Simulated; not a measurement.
# PdSbMn, r2SCAN: a self-consistent calculation at fixed positions

Program: an electronic-structure code (development build), plane waves with its own PAW datasets. The cell matches entry 1539298 of the Crystallography Open Database, at 1.014 times its volume per atom.

## Input

Lengths are in Å, energies in eV and positions fractional. Keys for the starting density, mixing and convergence are left out.

```yaml
crystal:
  lattice:
    - [0.0, 3.129581, 3.129581]
    - [3.129581, 0.0, 3.129581]
    - [3.129581, 3.129581, 0.0]
  atoms:
    - { symbol: Pd, position: [0.5, 0.5, 0.5] }
    - { symbol: Sb, position: [0.0, 0.0, 0.0] }
    - { symbol: Mn, position: [0.25, 0.25, 0.25] }
kpoints:
  mp_grid: { grid: [5, 5, 5], shift: [0.0, 0.0, 0.0] }
magnetization:
  spin_polarized: false
scf:
  occupations: { method: fermi_dirac }
  lower_state_search: "off"
hamiltonian:
  pseudopotentials: { kind: paw }
  xc: r2scan
basis:
  ecutwfc: 500
```

## Result

- Free energy: -17387.4851 eV per cell, -5795.8284 eV per atom (its zero depends on the PAW datasets)
- Energy extrapolated to zero smearing: -17387.3963 eV per cell
- Valence electrons: 48
- k-points at the start of the run: 10
- Spin: not polarised

Electrons near each atom are the smooth valence density's integral over a sphere (radii in Å: Pd 1.40, Sb 1.40, Mn 1.40). The spheres may overlap, only waves up to 11 Å⁻¹ are summed, and the values aren't ionic charges.

| Atom | Electrons |
|---|---|
| Pd 1 | 17.18 |
| Sb 2 | 13.11 |
| Mn 3 | 14.44 |

Long-wave Fourier components of the smooth valence density, as its integral over the cell times exp(-iG·r), in electrons:

| h k l | d, Å | Re | Im |
|---|---|---|---|
| 0 0 1 | 3.614 | -3.05 | -11.5 |
| 0 1 0 | 3.614 | -3.05 | -11.5 |
| 1 0 0 | 3.614 | -3.05 | -11.5 |
| 1 1 1 | 3.614 | -3.05 | 11.5 |
| 0 1 1 | 3.130 | 10.5 | 0.00 |
| 1 0 1 | 3.130 | 10.5 | 0.00 |
| 1 1 0 | 3.130 | 10.5 | 0.00 |
| 0 1 -1 | 2.213 | 23.4 | 0.00 |
| 1 0 -1 | 2.213 | 23.4 | 0.00 |
| 1 1 2 | 2.213 | 23.4 | 0.00 |
| 1 2 1 | 2.213 | 23.4 | 0.00 |
| 1 -1 0 | 2.213 | 23.4 | 0.00 |
| 2 1 1 | 2.213 | 23.4 | 0.00 |
| 0 1 2 | 1.887 | -1.36 | 6.97 |

This state isn't known to be the ground state.
